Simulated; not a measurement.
# Fe2C2O6, BLYP +U: a self-consistent calculation at fixed positions

Program: an electronic-structure code (development build), plane waves with its own PAW datasets. The cell matches entry 9016562 of the Crystallography Open Database, at 1.007 times its volume per atom.

## Input

Lengths are in Å, energies in eV and positions fractional. Keys for the starting density, mixing and convergence are left out.

```yaml
crystal:
  lattice:
    - [2.18908082, 1.26386341, 4.25988712]
    - [-2.18908082, 1.26386341, 4.25988712]
    - [0.0, -2.52773683, 4.25988712]
  symmetry: { detect: false, time_reversal: true }
  atoms:
    - { symbol: Fe, position: [0.0, 0.0, 0.0], spin: 4.0 }
    - { symbol: Fe, position: [0.5, 0.5, 0.5], spin: 4.0 }
    - { symbol: C, position: [0.25, 0.25, 0.25] }
    - { symbol: C, position: [0.75, 0.75, 0.75] }
    - { symbol: O, position: [0.5375, 0.9625, 0.25] }
    - { symbol: O, position: [0.25, 0.5375, 0.9625] }
    - { symbol: O, position: [0.9625, 0.25, 0.5375] }
    - { symbol: O, position: [0.4625, 0.0375, 0.75] }
    - { symbol: O, position: [0.75, 0.4625, 0.0375] }
    - { symbol: O, position: [0.0375, 0.75, 0.4625] }
kpoints:
  mp_grid: { grid: [5, 5, 5], shift: [0.5, 0.5, 0.5] }
magnetization:
  spin_polarized: true
scf:
  occupations: { method: fermi_dirac }
  lower_state_search: standard
hamiltonian:
  pseudopotentials: { kind: paw }
  xc: blyp
  hubbard:
    projectors: all-electron-ortho-atomic
    sites: [{ species: Fe, l: d, u_eff: 1.07 }]
basis:
  ecutwfc: 420
```

## Result

- Free energy: -12888.8371 eV per cell, -1288.8837 eV per atom (its zero depends on the PAW datasets)
- Energy extrapolated to zero smearing: -12888.8369 eV per cell
- Valence electrons: 76
- k-points at the start of the run: 63
- Spin: collinear, with every site's spin moment under 0.01 μB

Electrons near each atom are the smooth valence density's integral over a sphere (radii in Å: Fe 1.40, C 1.06, O 0.95). The spheres may overlap, only waves up to 11 Å⁻¹ are summed, and the values aren't ionic charges.

| Atom | Electrons |
|---|---|
| Fe 1 | 17.26 |
| Fe 2 | 17.26 |
| C 3 | 6.35 |
| C 4 | 6.35 |
| O 5 | 6.14 |
| O 6 | 6.14 |
| O 7 | 6.14 |
| O 8 | 6.14 |
| O 9 | 6.14 |
| O 10 | 6.14 |

Long-wave Fourier components of the smooth valence density, as its integral over the cell times exp(-iG·r), in electrons:

| h k l | d, Å | Re | Im |
|---|---|---|---|
| 1 0 1 | 3.261 | 14.5 | 0.00 |
| 0 1 1 | 3.261 | 14.5 | 0.00 |
| 1 1 0 | 3.261 | 14.5 | 0.00 |
| 1 1 2 | 2.443 | 27.3 | 0.00 |
| 2 1 1 | 2.443 | 27.3 | 0.00 |
| 1 2 1 | 2.443 | 27.3 | 0.00 |
| 0 1 -1 | 2.189 | 11.8 | 0.00 |
| 1 0 -1 | 2.189 | 11.8 | 0.00 |
| 1 -1 0 | 2.189 | 11.8 | 0.00 |
| 2 2 2 | 2.130 | -4.45 | 0.00 |
| 1 0 2 | 1.947 | 14.2 | 0.00 |
| 0 1 2 | 1.947 | -14.2 | 0.00 |
| 2 0 1 | 1.947 | -14.2 | 0.00 |
| 0 2 1 | 1.947 | 14.2 | 0.00 |

This state isn't known to be the ground state.
